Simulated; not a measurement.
# Mg2Ge2O6, a composed functional: a self-consistent calculation at fixed positions

Program: an electronic-structure code (development build), plane waves with its own PAW datasets. The cell is strained, with displaced atoms. It was generated, and needn't be a real material.

## Input

Lengths are in Å, energies in eV and positions fractional. Keys for the starting density, mixing and convergence are left out.

```yaml
crystal:
  lattice:
    - [2.429193, 4.533696, 0.006233]
    - [-2.307195, 4.46326, -0.009759]
    - [-2.333023, 1.462383, 4.635292]
  atoms:
    - { symbol: Mg, position: [0.365432, 0.287383, 0.071155] }
    - { symbol: Mg, position: [0.654735, 0.714969, 0.912476] }
    - { symbol: Ge, position: [0.159683, 0.697144, 0.456106] }
    - { symbol: Ge, position: [0.846534, 0.32405, 0.537097] }
    - { symbol: O, position: [0.571866, 0.207183, 0.730727] }
    - { symbol: O, position: [0.218306, 0.808447, 0.726363] }
    - { symbol: O, position: [0.961702, 0.447126, 0.767626] }
    - { symbol: O, position: [0.443734, 0.765768, 0.256045] }
    - { symbol: O, position: [0.772462, 0.164363, 0.264603] }
    - { symbol: O, position: [0.03502, 0.533219, 0.273303] }
kpoints:
  mp_grid: { grid: [5, 5, 4], shift: [0.0, 0.0, 0.0] }
magnetization:
  spin_polarized: false
scf:
  occupations: { method: tetrahedron }
  lower_state_search: "off"
hamiltonian:
  pseudopotentials: { kind: paw }
  xc: { exchange: r2scan, correlation: pbesol }
basis:
  ecutwfc: 500
```

## Result

- Free energy: -15900.4403 eV per cell, -1590.0440 eV per atom (its zero depends on the PAW datasets)
- Valence electrons: 84
- k-points at the start of the run: 51
- Spin: not polarised

Electrons near each atom are the smooth valence density's integral over a sphere (radii in Å: Mg 1.40, Ge 1.40, O 0.95). The spheres may overlap, only waves up to 11 Å⁻¹ are summed, and the values aren't ionic charges.

| Atom | Electrons |
|---|---|
| Mg 1 | 9.55 |
| Mg 2 | 9.80 |
| Ge 3 | 14.44 |
| Ge 4 | 14.19 |
| O 5 | 5.84 |
| O 6 | 5.86 |
| O 7 | 5.86 |
| O 8 | 5.86 |
| O 9 | 5.86 |
| O 10 | 5.85 |

Long-wave Fourier components of the smooth valence density, as the integral over the cell of the density times exp(-iG·r), in electrons:

| h k l | d, Å | Re | Im |
|---|---|---|---|
| 0 0 1 | 4.644 | -9.88 | 0.26 |
| 1 1 0 | 4.281 | 5.21 | 0.28 |
| 1 0 0 | 4.062 | 4.66 | 1.09 |
| 0 1 1 | 3.963 | 5.74 | -1.16 |
| 1 1 1 | 3.776 | -13.0 | -0.41 |
| 1 0 -1 | 3.613 | -12.5 | 0.43 |
| 0 1 0 | 3.570 | -14.8 | 0.43 |
| 1 1 -1 | 2.755 | -24.9 | 1.86 |
| 1 0 1 | 2.699 | -22.4 | 0.89 |
| 0 1 2 | 2.658 | -23.2 | -3.17 |
| 2 1 0 | 2.566 | 18.7 | -4.19 |
| 1 2 1 | 2.501 | 17.6 | -4.16 |
| 1 1 2 | 2.368 | 3.78 | -2.46 |
| 1 -1 -1 | 2.368 | 20.0 | 0.46 |

This state isn't known to be the ground state.
